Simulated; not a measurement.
# Co2Sb2, PBEsol +U: a self-consistent calculation at fixed positions

Program: an electronic-structure code (development build), plane waves with its own PAW datasets. The cell is a known structure type with other elements put in, at an estimated volume. It was generated, and needn't be a real material.

## Input

Lengths are in Å, energies in eV and positions fractional. Keys for the starting density, mixing and convergence are left out.

```yaml
crystal:
  lattice:
    - [2.76685696, 2.76685696, 0.0]
    - [-2.76685696, 2.76685696, 0.0]
    - [0.0, 0.0, 5.53371393]
  atoms:
    - { symbol: Co, position: [0.0, 0.0, 0.0], spin: 4.0 }
    - { symbol: Co, position: [0.5, 0.5, 0.5], spin: -4.0 }
    - { symbol: Sb, position: [0.0, 0.0, 0.5] }
    - { symbol: Sb, position: [0.5, 0.5, 0.0] }
kpoints:
  mp_grid: { grid: [5, 5, 3], shift: [0.5, 0.5, 0.0] }
magnetization:
  spin_polarized: true
scf:
  occupations: { method: fermi_dirac }
hamiltonian:
  pseudopotentials: { kind: paw }
  xc: pbesol
  hubbard:
    projectors: all-electron-ortho-atomic
    sites: [{ species: Co, l: d, u_eff: 4.34 }]
basis:
  ecutwfc: 420
```

## Result

- Free energy: -22996.4438 eV per cell, -5749.1110 eV per atom (its zero depends on the PAW datasets)
- Energy extrapolated to zero smearing: -22996.4115 eV per cell
- Valence electrons: 64
- k-points at the start of the run: 12
- Spin: collinear
- Total spin moment of the cell: about 0.0 μB

Electrons near each atom are the smooth valence density's integral over a sphere (radii in Å: Co 1.39, Sb 1.40). The spheres may overlap, only waves up to 11 Å⁻¹ are summed, and the values aren't ionic charges. The spin moments are the program's own, from other spheres that don't overlap.

| Atom | Electrons | Spin moment, μB |
|---|---|---|
| Co 1 | 16.30 | 1.89 |
| Co 2 | 16.30 | -1.89 |
| Sb 3 | 13.06 | -0.02 |
| Sb 4 | 13.06 | 0.02 |

Long-wave Fourier components of the smooth valence density, as the integral over the cell of the density times exp(-iG·r), in electrons:

| h k l | d, Å | Re | Im |
|---|---|---|---|
| 0 1 1 | 3.195 | 7.31 | 0.00 |
| 0 1 -1 | 3.195 | 7.31 | 0.00 |
| 1 0 1 | 3.195 | 7.31 | 0.00 |
| 1 0 -1 | 3.195 | 7.31 | 0.00 |
| 0 0 2 | 2.767 | 40.3 | 0.00 |
| 1 1 0 | 2.767 | 40.5 | 0.00 |
| 1 -1 0 | 2.767 | 40.5 | 0.00 |
| 1 1 2 | 1.956 | 30.3 | 0.00 |
| 1 1 -2 | 1.956 | 30.3 | 0.00 |
| 1 -1 2 | 1.956 | 30.3 | 0.00 |
| 1 -1 -2 | 1.956 | 30.3 | 0.00 |
| 0 2 0 | 1.956 | 30.2 | 0.00 |
| 2 0 0 | 1.956 | 30.2 | 0.00 |
| 0 1 3 | 1.669 | 6.84 | 0.00 |

This state isn't known to be the ground state.
